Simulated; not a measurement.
# Si2Se2Zr2, PBE: a self-consistent calculation at fixed positions

Program: an electronic-structure code (development build), plane waves with its own PAW datasets. The cell is strained, with displaced atoms. It was generated, and needn't be a real material.

## Input

Lengths are in Å, energies in eV and positions fractional. Keys for the starting density, mixing and convergence are left out.

```yaml
crystal:
  lattice:
    - [3.622856, -0.003872, 0.000322]
    - [-0.003872, 3.626986, 0.001784]
    - [0.000743, 0.004115, 8.373359]
  atoms:
    - { symbol: Si, position: [0.995108, 0.001358, 0.987363] }
    - { symbol: Si, position: [0.52618, 0.490795, 0.994074] }
    - { symbol: Se, position: [0.498864, 0.984866, 0.622078] }
    - { symbol: Se, position: [0.003953, 0.486513, 0.381309] }
    - { symbol: Zr, position: [0.508627, 0.002029, 0.253874] }
    - { symbol: Zr, position: [0.989446, 0.510926, 0.743019] }
kpoints:
  mp_grid: { grid: [5, 5, 2], shift: [0.0, 0.0, 0.0] }
magnetization:
  spin_polarized: false
scf:
  occupations: { method: gaussian, width: 0.201 }
  lower_state_search: "off"
hamiltonian:
  pseudopotentials: { kind: paw }
  xc: pbe
basis:
  ecutwfc: 420
```

## Result

- Free energy: -20583.7862 eV per cell, -3430.6310 eV per atom (its zero depends on the PAW datasets)
- Energy extrapolated to zero smearing: -20583.7647 eV per cell
- Valence electrons: 64
- k-points at the start of the run: 26
- Spin: not polarised

Electrons near each atom are the smooth valence density's integral over a sphere (radii in Å: Si 1.40, Se 1.40, Zr 1.40). The spheres may overlap, only waves up to 11 Å⁻¹ are summed, and the values aren't ionic charges.

| Atom | Electrons |
|---|---|
| Si 1 | 3.55 |
| Si 2 | 3.56 |
| Se 3 | 15.20 |
| Se 4 | 15.19 |
| Zr 5 | 10.04 |
| Zr 6 | 10.16 |

Long-wave Fourier components of the smooth valence density, as the integral over the cell of the density times exp(-iG·r), in electrons:

| h k l | d, Å | Re | Im |
|---|---|---|---|
| 0 0 1 | 8.373 | -15.8 | 0.63 |
| 0 0 2 | 4.187 | -10.4 | 0.15 |
| 0 1 0 | 3.627 | -0.02 | 0.42 |
| 1 0 0 | 3.623 | 0.05 | 0.84 |
| 0 1 1 | 3.329 | -1.70 | 2.54 |
| 0 1 -1 | 3.327 | 2.28 | -2.92 |
| 1 0 1 | 3.325 | -0.51 | -2.13 |
| 1 0 -1 | 3.325 | -0.03 | 3.22 |
| 0 0 3 | 2.791 | 15.9 | -0.12 |
| 0 1 2 | 2.743 | 1.44 | -20.1 |
| 0 1 -2 | 2.740 | -2.34 | 19.3 |
| 1 0 2 | 2.740 | 0.61 | 19.4 |
| 1 0 -2 | 2.739 | 0.26 | -20.4 |
| 1 -1 0 | 2.566 | -27.7 | 1.35 |

This state isn't known to be the ground state.
